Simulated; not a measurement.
# O3I2Bi2Ba2, r2SCAN: a self-consistent calculation at fixed positions

Program: an electronic-structure code (development build), plane waves with its own PAW datasets. The cell is a crystal's, with a point defect. It was generated, and needn't be a real material.

## Input

Lengths are in Å, energies in eV and positions fractional. Keys for the starting density, mixing and convergence are left out.

```yaml
crystal:
  lattice:
    - [6.173316, 0.023008, 0.050862]
    - [3.059991, -7.392626, 0.015495]
    - [-0.048945, -0.00825, -6.024221]
  atoms:
    - { symbol: O, position: [0.259431, 0.00539, 0.015847] }
    - { symbol: O, position: [0.764842, 0.989121, 0.501885] }
    - { symbol: O, position: [0.732525, 0.003734, 0.977485] }
    - { symbol: I, position: [0.755275, 0.502178, 0.739728] }
    - { symbol: I, position: [0.256838, 0.489438, 0.252786] }
    - { symbol: Bi, position: [0.059518, 0.859142, 0.751501] }
    - { symbol: Bi, position: [0.947362, 0.130989, 0.228266] }
    - { symbol: Ba, position: [0.401277, 0.201275, 0.765475] }
    - { symbol: Ba, position: [0.607861, 0.792802, 0.282026] }
kpoints:
  mp_grid: { grid: [3, 3, 3], shift: [0.0, 0.0, 0.0] }
magnetization:
  spin_polarized: false
scf:
  occupations: { method: fermi_dirac }
  lower_state_search: "off"
hamiltonian:
  pseudopotentials: { kind: paw }
  xc: r2scan
basis:
  ecutwfc: 500
```

## Result

- Free energy: -53519.8807 eV per cell, -5946.6534 eV per atom (its zero depends on the PAW datasets)
- Energy extrapolated to zero smearing: -53519.8758 eV per cell
- Valence electrons: 102
- k-points at the start of the run: 14
- Spin: not polarised

Electrons near each atom are the smooth valence density's integral over a sphere (radii in Å: O 0.95, I 1.40, Bi 1.40, Ba 1.40). The spheres may overlap, only waves up to 11 Å⁻¹ are summed, and the values aren't ionic charges.

| Atom | Electrons |
|---|---|
| O 1 | 5.60 |
| O 2 | 5.61 |
| O 3 | 5.59 |
| I 4 | 15.12 |
| I 5 | 15.11 |
| Bi 6 | 12.59 |
| Bi 7 | 12.59 |
| Ba 8 | 7.38 |
| Ba 9 | 7.35 |

Long-wave Fourier components of the smooth valence density, as its integral over the cell times exp(-iG·r), in electrons:

| h k l | d, Å | Re | Im |
|---|---|---|---|
| 0 1 0 | 7.404 | 8.38 | -0.14 |
| 0 0 1 | 6.024 | 5.40 | 0.54 |
| 1 0 0 | 5.712 | 10.9 | 5.45 |
| 1 1 0 | 5.683 | 7.95 | 5.99 |
| 0 1 1 | 4.679 | 1.18 | -3.32 |
| 0 1 -1 | 4.667 | 13.5 | -3.48 |
| 1 0 -1 | 4.179 | 13.6 | -7.09 |
| 1 1 -1 | 4.163 | -7.35 | -3.97 |
| 1 0 1 | 4.112 | -12.9 | -5.79 |
| 1 1 1 | 4.105 | 8.60 | -4.65 |
| 1 -1 0 | 3.869 | 11.5 | 4.33 |
| 1 2 0 | 3.841 | 8.10 | 5.27 |
| 0 2 0 | 3.702 | 28.4 | 0.90 |
| 1 -1 -1 | 3.274 | -45.2 | -1.75 |

This state isn't known to be the ground state.
